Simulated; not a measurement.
# K2Au2S2, LDA: a self-consistent calculation at fixed positions

Program: an electronic-structure code (development build), plane waves with its own PAW datasets. The cell is disordered. It was generated, and needn't be a real material.

## Input

Lengths are in Å, energies in eV and positions fractional. Keys for the starting density, mixing and convergence are left out.

```yaml
crystal:
  lattice:
    - [6.491399, -0.286401, 1.164354]
    - [0.365345, 5.028217, 0.460225]
    - [-0.920968, -0.448905, 5.031806]
  atoms:
    - { symbol: K, position: [0.644264, 0.591541, 0.720521] }
    - { symbol: K, position: [0.029117, 0.060015, 0.938566] }
    - { symbol: Au, position: [0.340182, 0.033976, 0.43942] }
    - { symbol: Au, position: [0.307678, 0.527117, 0.171197] }
    - { symbol: S, position: [0.100721, 0.555127, 0.60765] }
    - { symbol: S, position: [0.739716, 0.08242, 0.406213] }
kpoints:
  mp_grid: { grid: [3, 4, 4], shift: [0.5, 0.0, 0.5] }
magnetization:
  spin_polarized: false
scf:
  occupations: { method: fermi_dirac, width: 0.0799 }
  lower_state_search: "off"
hamiltonian:
  pseudopotentials: { kind: paw }
  xc: lda
basis:
  ecutwfc: 420
```

## Result

- Free energy: -30461.8802 eV per cell, -5076.9800 eV per atom (its zero depends on the PAW datasets)
- Energy extrapolated to zero smearing: -30461.8689 eV per cell
- Valence electrons: 68
- k-points at the start of the run: 24
- Spin: not polarised

Electrons near each atom are the smooth valence density's integral over a sphere (radii in Å: K 1.40, Au 1.40, S 1.32). The spheres may overlap, only waves up to 11 Å⁻¹ are summed, and the values aren't ionic charges.

| Atom | Electrons |
|---|---|
| K 1 | 7.86 |
| K 2 | 7.87 |
| Au 3 | 17.64 |
| Au 4 | 17.65 |
| S 5 | 5.01 |
| S 6 | 5.06 |

Long-wave Fourier components of the smooth valence density, as the integral over the cell of the density times exp(-iG·r), in electrons:

| h k l | d, Å | Re | Im |
|---|---|---|---|
| 1 0 0 | 6.595 | -8.61 | -23.5 |
| 0 0 1 | 5.135 | -9.47 | -10.1 |
| 0 1 0 | 5.057 | 0.27 | -0.18 |
| 1 1 0 | 4.101 | 2.67 | -0.68 |
| 1 0 1 | 4.053 | -8.18 | 9.31 |
| 1 0 -1 | 4.050 | 26.1 | -6.62 |
| 1 -1 0 | 3.931 | 4.02 | 4.02 |
| 0 1 -1 | 3.623 | -9.55 | 1.28 |
| 0 1 1 | 3.584 | -15.5 | 2.02 |
| 2 0 0 | 3.297 | -13.2 | 9.32 |
| 1 1 -1 | 3.217 | 3.07 | 9.43 |
| 1 1 1 | 3.192 | 27.6 | 5.80 |
| 1 -1 1 | 3.134 | 20.5 | 20.5 |
| 1 -1 -1 | 3.108 | 3.79 | 9.44 |

This state isn't known to be the ground state.
